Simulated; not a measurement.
# Pd4In4Eu4, PBE: a self-consistent calculation at fixed positions

Program: an electronic-structure code (development build), plane waves with its own PAW datasets. The cell is strained, with displaced atoms. It was generated, and needn't be a real material.

## Input

Lengths are in Å, energies in eV and positions fractional. Keys for the starting density, mixing and convergence are left out.

```yaml
crystal:
  lattice:
    - [7.664422, -0.123507, -0.097019]
    - [-0.073767, 4.56784, -0.169562]
    - [-0.110713, -0.323969, 8.398661]
  atoms:
    - { symbol: Pd, position: [0.132449, 0.259877, 0.066378] }
    - { symbol: Pd, position: [0.357559, 0.758524, 0.574325] }
    - { symbol: Pd, position: [0.635765, 0.235857, 0.433788] }
    - { symbol: Pd, position: [0.858274, 0.740478, 0.926132] }
    - { symbol: In, position: [0.274553, 0.243216, 0.369443] }
    - { symbol: In, position: [0.232548, 0.746464, 0.868826] }
    - { symbol: In, position: [0.773192, 0.25638, 0.123608] }
    - { symbol: In, position: [0.731117, 0.738365, 0.627076] }
    - { symbol: Eu, position: [0.03318, 0.232995, 0.67875] }
    - { symbol: Eu, position: [0.466815, 0.746164, 0.178352] }
    - { symbol: Eu, position: [0.531734, 0.252892, 0.824935] }
    - { symbol: Eu, position: [0.957089, 0.733817, 0.321037] }
kpoints:
  mp_grid: { grid: [3, 4, 2], shift: [0.5, 0.5, 0.5] }
magnetization:
  spin_polarized: false
scf:
  occupations: { method: fermi_dirac }
  lower_state_search: "off"
hamiltonian:
  pseudopotentials: { kind: paw }
  xc: pbe
basis:
  ecutwfc: 420
```

## Result

- Free energy: -85328.7510 eV per cell, -7110.7293 eV per atom (its zero depends on the PAW datasets)
- Energy extrapolated to zero smearing: -85326.9842 eV per cell
- Valence electrons: 192
- k-points at the start of the run: 12
- Spin: not polarised

Electrons near each atom are the smooth valence density's integral over a sphere (radii in Å: Pd 1.40, In 1.40, Eu 1.40). The spheres may overlap, only waves up to 11 Å⁻¹ are summed, and the values aren't ionic charges.

| Atom | Electrons |
|---|---|
| Pd 1 | 17.17 |
| Pd 2 | 17.18 |
| Pd 3 | 17.17 |
| Pd 4 | 17.18 |
| In 5 | 11.57 |
| In 6 | 11.60 |
| In 7 | 11.61 |
| In 8 | 11.60 |
| Eu 9 | 14.72 |
| Eu 10 | 14.72 |
| Eu 11 | 14.72 |
| Eu 12 | 14.73 |

Long-wave Fourier components of the smooth valence density, as its integral over the cell times exp(-iG·r), in electrons:

| h k l | d, Å | Re | Im |
|---|---|---|---|
| 0 0 1 | 8.379 | 0.55 | 1.57 |
| 1 0 0 | 7.659 | -0.13 | 0.96 |
| 1 0 -1 | 5.733 | 16.2 | -0.05 |
| 1 0 1 | 5.577 | 18.0 | 0.42 |
| 0 1 0 | 4.556 | -1.11 | 0.03 |
| 0 0 2 | 4.189 | 4.77 | 0.16 |
| 0 1 -1 | 4.137 | 4.41 | -2.17 |
| 1 -1 0 | 3.975 | -1.38 | -1.13 |
| 0 1 1 | 3.880 | -12.0 | 0.77 |
| 1 1 0 | 3.859 | -2.38 | -1.76 |
| 2 0 0 | 3.830 | -2.39 | 2.27 |
| 1 0 -2 | 3.719 | 4.18 | 1.91 |
| 1 -1 1 | 3.666 | 9.58 | 3.26 |
| 1 0 2 | 3.633 | -4.42 | 0.31 |

This state isn't known to be the ground state.
